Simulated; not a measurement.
# Rb2Cd8As6, PBE: a self-consistent calculation at fixed positions

Program: an electronic-structure code (development build), plane waves with its own PAW datasets. The cell is a slab in vacuum. It was generated, and needn't be a real material.

## Input

Lengths are in Å, energies in eV and positions fractional. Keys for the starting density, mixing and convergence are left out.

```yaml
crystal:
  lattice:
    - [12.680542, 0.0, 0.0]
    - [0.7182, 4.394627, 0.0]
    - [0.0, 0.0, 16.832309]
  atoms:
    - { symbol: Rb, position: [0.505683, 0.542022, 0.015267] }
    - { symbol: Rb, position: [0.53113, 0.989478, 0.251774] }
    - { symbol: Cd, position: [0.292659, 0.196199, 0.114774] }
    - { symbol: Cd, position: [0.30613, 0.670326, 0.342125] }
    - { symbol: Cd, position: [0.745186, 0.439979, 0.164076] }
    - { symbol: Cd, position: [0.80448, 0.903718, 0.395492] }
    - { symbol: Cd, position: [0.910795, 0.82138, 0.088508] }
    - { symbol: Cd, position: [0.943068, 0.280948, 0.305057] }
    - { symbol: Cd, position: [0.113112, 0.722154, 0.207485] }
    - { symbol: Cd, position: [0.141108, 0.191246, 0.449112] }
    - { symbol: As, position: [0.718999, 0.926988, 0.09185] }
    - { symbol: As, position: [0.718648, 0.489879, 0.322491] }
    - { symbol: As, position: [0.336861, 0.635279, 0.196191] }
    - { symbol: As, position: [0.350694, 0.128735, 0.420492] }
    - { symbol: As, position: [0.022246, 0.226172, 0.130911] }
    - { symbol: As, position: [0.043609, 0.777922, 0.374574] }
kpoints:
  mp_grid: { grid: [2, 4, 1], shift: [0.0, 0.5, 0.0] }
magnetization:
  spin_polarized: false
scf:
  occupations: { method: gaussian, width: 0.2009 }
  lower_state_search: "off"
hamiltonian:
  pseudopotentials: { kind: paw }
  xc: pbe
basis:
  ecutwfc: 420
```

## Result

- Free energy: -101706.6631 eV per cell, -6356.6664 eV per atom (its zero depends on the PAW datasets)
- Energy extrapolated to zero smearing: -101706.6458 eV per cell
- Valence electrons: 268
- k-points at the start of the run: 4
- Spin: not polarised

Electrons near each atom are the smooth valence density's integral over a sphere (radii in Å: Rb 1.40, Cd 1.40, As 1.40). The spheres may overlap, only waves up to 11 Å⁻¹ are summed, and the values aren't ionic charges.

| Atom | Electrons |
|---|---|
| Rb 1 | 7.44 |
| Rb 2 | 7.49 |
| Cd 3 | 18.69 |
| Cd 4 | 18.82 |
| Cd 5 | 18.83 |
| Cd 6 | 18.64 |
| Cd 7 | 18.82 |
| Cd 8 | 18.66 |
| Cd 9 | 18.65 |
| Cd 10 | 18.65 |
| As 11 | 14.19 |
| As 12 | 13.97 |
| As 13 | 14.11 |
| As 14 | 13.91 |
| As 15 | 13.97 |
| As 16 | 13.96 |

Long-wave Fourier components of the smooth valence density, as its integral over the cell times exp(-iG·r), in electrons:

| h k l | d, Å | Re | Im |
|---|---|---|---|
| 0 0 1 | 16.832 | 0.96 | -186 |
| 1 0 0 | 12.514 | 45.7 | -9.45 |
| 1 0 1 | 10.043 | -13.7 | -11.7 |
| 1 0 -1 | 10.043 | -5.29 | 56.2 |
| 0 0 2 | 8.416 | -24.1 | -3.21 |
| 1 0 2 | 6.984 | 5.59 | -0.65 |
| 1 0 -2 | 6.984 | -14.8 | -3.38 |
| 2 0 0 | 6.257 | -37.8 | 24.2 |
| 2 0 1 | 5.865 | 25.8 | 32.9 |
| 2 0 -1 | 5.865 | -10.4 | -22.8 |
| 0 0 3 | 5.611 | -7.83 | -74.6 |
| 1 0 3 | 5.120 | -4.20 | 0.49 |
| 1 0 -3 | 5.120 | -9.85 | 44.1 |
| 2 0 2 | 5.021 | -4.62 | 2.77 |

This state isn't known to be the ground state.
